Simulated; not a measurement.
# Ga4Rh4Tm4, r2SCAN: a self-consistent calculation at fixed positions

Program: an electronic-structure code (development build), plane waves with its own PAW datasets. The cell is disordered. It was generated, and needn't be a real material.

## Input

Lengths are in Å, energies in eV and positions fractional. Keys for the starting density, mixing and convergence are left out.

```yaml
crystal:
  lattice:
    - [6.716207, 0.369057, -0.448228]
    - [-0.691412, 6.494631, -0.339355]
    - [0.491733, -1.266156, 5.618608]
  atoms:
    - { symbol: Ga, position: [0.762093, 0.595111, 0.161581] }
    - { symbol: Ga, position: [0.430854, 0.213212, 0.270866] }
    - { symbol: Ga, position: [0.608547, 0.899616, 0.132117] }
    - { symbol: Ga, position: [0.078442, 0.254634, 0.482867] }
    - { symbol: Rh, position: [0.764792, 0.430447, 0.664685] }
    - { symbol: Rh, position: [0.38318, 0.452753, 0.688672] }
    - { symbol: Rh, position: [0.430369, 0.043351, 0.599107] }
    - { symbol: Rh, position: [0.791097, 0.240043, 0.211476] }
    - { symbol: Tm, position: [0.833899, 0.929112, 0.568209] }
    - { symbol: Tm, position: [0.140326, 0.217681, 0.943312] }
    - { symbol: Tm, position: [0.357023, 0.625118, 0.286805] }
    - { symbol: Tm, position: [0.071954, 0.728292, 0.912099] }
kpoints:
  mp_grid: { grid: [3, 3, 3], shift: [0.5, 0.0, 0.0] }
magnetization:
  spin_polarized: false
scf:
  occupations: { method: fermi_dirac }
  lower_state_search: standard
hamiltonian:
  pseudopotentials: { kind: paw }
  xc: r2scan
basis:
  ecutwfc: 500
```

## Result

- Free energy: -92511.1982 eV per cell, -7709.2665 eV per atom (its zero depends on the PAW datasets)
- Energy extrapolated to zero smearing: -92510.5517 eV per cell
- Valence electrons: 212
- k-points at the start of the run: 14
- Spin: not polarised

Electrons near each atom are the smooth valence density's integral over a sphere (radii in Å: Ga 1.40, Rh 1.40, Tm 1.40). The spheres may overlap, only waves up to 11 Å⁻¹ are summed, and the values aren't ionic charges.

| Atom | Electrons |
|---|---|
| Ga 1 | 12.30 |
| Ga 2 | 12.51 |
| Ga 3 | 12.33 |
| Ga 4 | 12.33 |
| Rh 5 | 16.20 |
| Rh 6 | 16.36 |
| Rh 7 | 16.22 |
| Rh 8 | 16.45 |
| Tm 9 | 20.95 |
| Tm 10 | 21.11 |
| Tm 11 | 21.02 |
| Tm 12 | 20.97 |

Long-wave Fourier components of the smooth valence density, as its integral over the cell times exp(-iG·r), in electrons:

| h k l | d, Å | Re | Im |
|---|---|---|---|
| 1 0 0 | 6.734 | 0.84 | -1.38 |
| 0 1 0 | 6.277 | -5.26 | -16.2 |
| 0 0 1 | 5.554 | -7.59 | -3.84 |
| 0 1 -1 | 4.885 | -11.6 | 9.53 |
| 1 -1 0 | 4.703 | 11.5 | 12.3 |
| 1 1 0 | 4.487 | -3.88 | 9.23 |
| 1 0 -1 | 4.296 | 9.74 | -35.0 |
| 1 0 1 | 4.274 | 30.3 | 12.0 |
| 1 -1 1 | 4.016 | 15.8 | 2.23 |
| 1 1 -1 | 3.895 | 2.88 | -0.51 |
| 0 1 1 | 3.684 | -6.55 | 13.8 |
| 2 0 0 | 3.367 | -14.0 | 21.6 |
| 1 -1 -1 | 3.275 | -26.2 | -25.1 |
| 1 1 1 | 3.191 | -15.6 | -14.0 |

This state isn't known to be the ground state.
